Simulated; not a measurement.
# Br6Au2Rb2, a composed functional: a self-consistent calculation at fixed positions

Program: an electronic-structure code (development build), plane waves with its own PAW datasets. The cell is strained, with displaced atoms. It was generated, and needn't be a real material.

## Input

Lengths are in Å, energies in eV and positions fractional. Keys for the starting density, mixing and convergence are left out.

```yaml
crystal:
  lattice:
    - [-0.019004, 6.963212, -0.018462]
    - [3.109799, -3.50393, 5.431919]
    - [5.111261, 3.481575, -5.363801]
  atoms:
    - { symbol: Br, position: [0.281153, 0.201336, 0.651665] }
    - { symbol: Br, position: [0.702207, 0.782563, 0.380172] }
    - { symbol: Au, position: [0.005464, 0.022415, 0.00083] }
    - { symbol: Rb, position: [0.779715, 0.286791, 0.748169] }
    - { symbol: Rb, position: [0.224131, 0.704762, 0.255795] }
    - { symbol: Au, position: [0.508269, 0.513082, 0.498509] }
    - { symbol: Br, position: [0.28598, 0.235603, 0.169027] }
    - { symbol: Br, position: [0.182166, 0.765787, 0.842771] }
    - { symbol: Br, position: [0.736901, 0.741043, 0.831145] }
    - { symbol: Br, position: [0.810256, 0.262211, 0.164101] }
kpoints:
  mp_grid: { grid: [3, 3, 3], shift: [0.0, 0.5, 0.5] }
magnetization:
  spin_polarized: false
scf:
  occupations: { method: fermi_dirac, width: 0.0313 }
  lower_state_search: "off"
hamiltonian:
  pseudopotentials: { kind: paw }
  xc: { exchange: pbe, correlation: lyp }
basis:
  ecutwfc: 420
```

## Result

- Free energy: -49508.0627 eV per cell, -4950.8063 eV per atom (its zero depends on the PAW datasets)
- Energy extrapolated to zero smearing: -49508.0627 eV per cell
- Valence electrons: 98
- k-points at the start of the run: 14
- Spin: not polarised

Electrons near each atom are the smooth valence density's integral over a sphere (radii in Å: Br 1.40, Au 1.40, Rb 1.40). The spheres may overlap, only waves up to 11 Å⁻¹ are summed, and the values aren't ionic charges.

| Atom | Electrons |
|---|---|
| Br 1 | 6.12 |
| Br 2 | 6.56 |
| Au 3 | 18.23 |
| Rb 4 | 7.45 |
| Rb 5 | 7.45 |
| Au 6 | 18.11 |
| Br 7 | 6.19 |
| Br 8 | 6.24 |
| Br 9 | 6.20 |
| Br 10 | 6.25 |

Long-wave Fourier components of the smooth valence density, as its integral over the cell times exp(-iG·r), in electrons:

| h k l | d, Å | Re | Im |
|---|---|---|---|
| 0 0 1 | 7.103 | 3.92 | 0.43 |
| 0 1 0 | 5.988 | -0.60 | -0.90 |
| 1 -1 1 | 5.865 | 0.94 | 0.49 |
| 1 0 0 | 5.837 | 2.22 | 0.33 |
| 0 1 -1 | 5.397 | 27.9 | -5.49 |
| 1 -1 0 | 5.295 | 28.6 | 0.12 |
| 1 0 1 | 5.262 | 28.7 | -0.69 |
| 0 1 1 | 4.046 | 29.4 | -2.93 |
| 1 -1 2 | 4.013 | 35.3 | 3.59 |
| 1 0 -1 | 4.009 | 36.3 | -2.67 |
| 1 -2 1 | 3.585 | 27.5 | 2.38 |
| 1 1 0 | 3.562 | 27.2 | -5.22 |
| 0 0 2 | 3.552 | 8.38 | 0.68 |
| 0 1 -2 | 3.526 | 22.2 | 1.71 |

This state isn't known to be the ground state.
